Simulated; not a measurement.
# B2Na2P4K4, a composed functional: a self-consistent calculation at fixed positions

Program: an electronic-structure code (development build), plane waves with its own PAW datasets. The cell is disordered. It was generated, and needn't be a real material.

## Input

Lengths are in Å, energies in eV and positions fractional. Keys for the starting density, mixing and convergence are left out.

```yaml
crystal:
  lattice:
    - [7.571476, -0.077207, 0.354148]
    - [0.622222, 6.143624, -1.208944]
    - [1.495961, -0.229401, 7.804856]
  atoms:
    - { symbol: B, position: [0.914705, 0.409833, 0.665367] }
    - { symbol: Na, position: [0.503217, 0.038382, 0.704215] }
    - { symbol: Na, position: [0.623096, 0.915546, 0.143848] }
    - { symbol: P, position: [0.802025, 0.12294, 0.43928] }
    - { symbol: P, position: [0.808553, 0.797817, 0.771595] }
    - { symbol: K, position: [0.152679, 0.910453, 0.512424] }
    - { symbol: K, position: [0.788627, 0.596728, 0.388569] }
    - { symbol: B, position: [0.190264, 0.74086, 0.103691] }
    - { symbol: P, position: [0.188194, 0.395565, 0.439289] }
    - { symbol: P, position: [0.965884, 0.620611, 0.959986] }
    - { symbol: K, position: [0.070339, 0.152094, 0.014057] }
    - { symbol: K, position: [0.484762, 0.410773, 0.092776] }
kpoints:
  mp_grid: { grid: [3, 3, 3], shift: [0.5, 0.0, 0.0] }
magnetization:
  spin_polarized: false
scf:
  occupations: { method: cold, width: 0.0145 }
  lower_state_search: "off"
hamiltonian:
  pseudopotentials: { kind: paw }
  xc: { exchange: r2scan, correlation: pbesol }
basis:
  ecutwfc: 500
```

## Result

- Free energy: -12518.7253 eV per cell, -1043.2271 eV per atom (its zero depends on the PAW datasets)
- Energy extrapolated to zero smearing: -12518.7251 eV per cell
- Valence electrons: 80
- k-points at the start of the run: 14
- Spin: not polarised

Electrons near each atom are the smooth valence density's integral over a sphere (radii in Å: B 1.15, Na 1.40, P 1.39, K 1.40). The spheres may overlap, only waves up to 11 Å⁻¹ are summed, and the values aren't ionic charges.

| Atom | Electrons |
|---|---|
| B 1 | 2.10 |
| Na 2 | 8.21 |
| Na 3 | 8.22 |
| P 4 | 4.14 |
| P 5 | 4.27 |
| K 6 | 7.89 |
| K 7 | 7.89 |
| B 8 | 2.09 |
| P 9 | 4.15 |
| P 10 | 4.27 |
| K 11 | 7.85 |
| K 12 | 7.84 |

Long-wave Fourier components of the smooth valence density, as its integral over the cell times exp(-iG·r), in electrons:

| h k l | d, Å | Re | Im |
|---|---|---|---|
| 0 0 1 | 7.533 | 0.44 | -5.46 |
| 1 0 0 | 7.304 | 3.69 | 7.02 |
| 0 1 0 | 6.113 | 8.70 | 2.86 |
| 1 0 1 | 6.078 | -3.20 | 1.01 |
| 0 1 -1 | 5.371 | -2.76 | -10.7 |
| 1 1 0 | 5.027 | -11.7 | 0.66 |
| 1 0 -1 | 4.680 | -7.39 | -2.14 |
| 1 -1 1 | 4.470 | 12.8 | 0.14 |
| 1 -1 0 | 4.409 | 1.81 | -3.90 |
| 0 1 1 | 4.299 | -0.03 | 4.57 |
| 1 1 -1 | 4.197 | 0.13 | 8.58 |
| 1 1 1 | 4.166 | -1.09 | -1.84 |
| 0 0 2 | 3.767 | 10.8 | -9.86 |
| 1 0 2 | 3.763 | 11.5 | 4.61 |

This state isn't known to be the ground state.
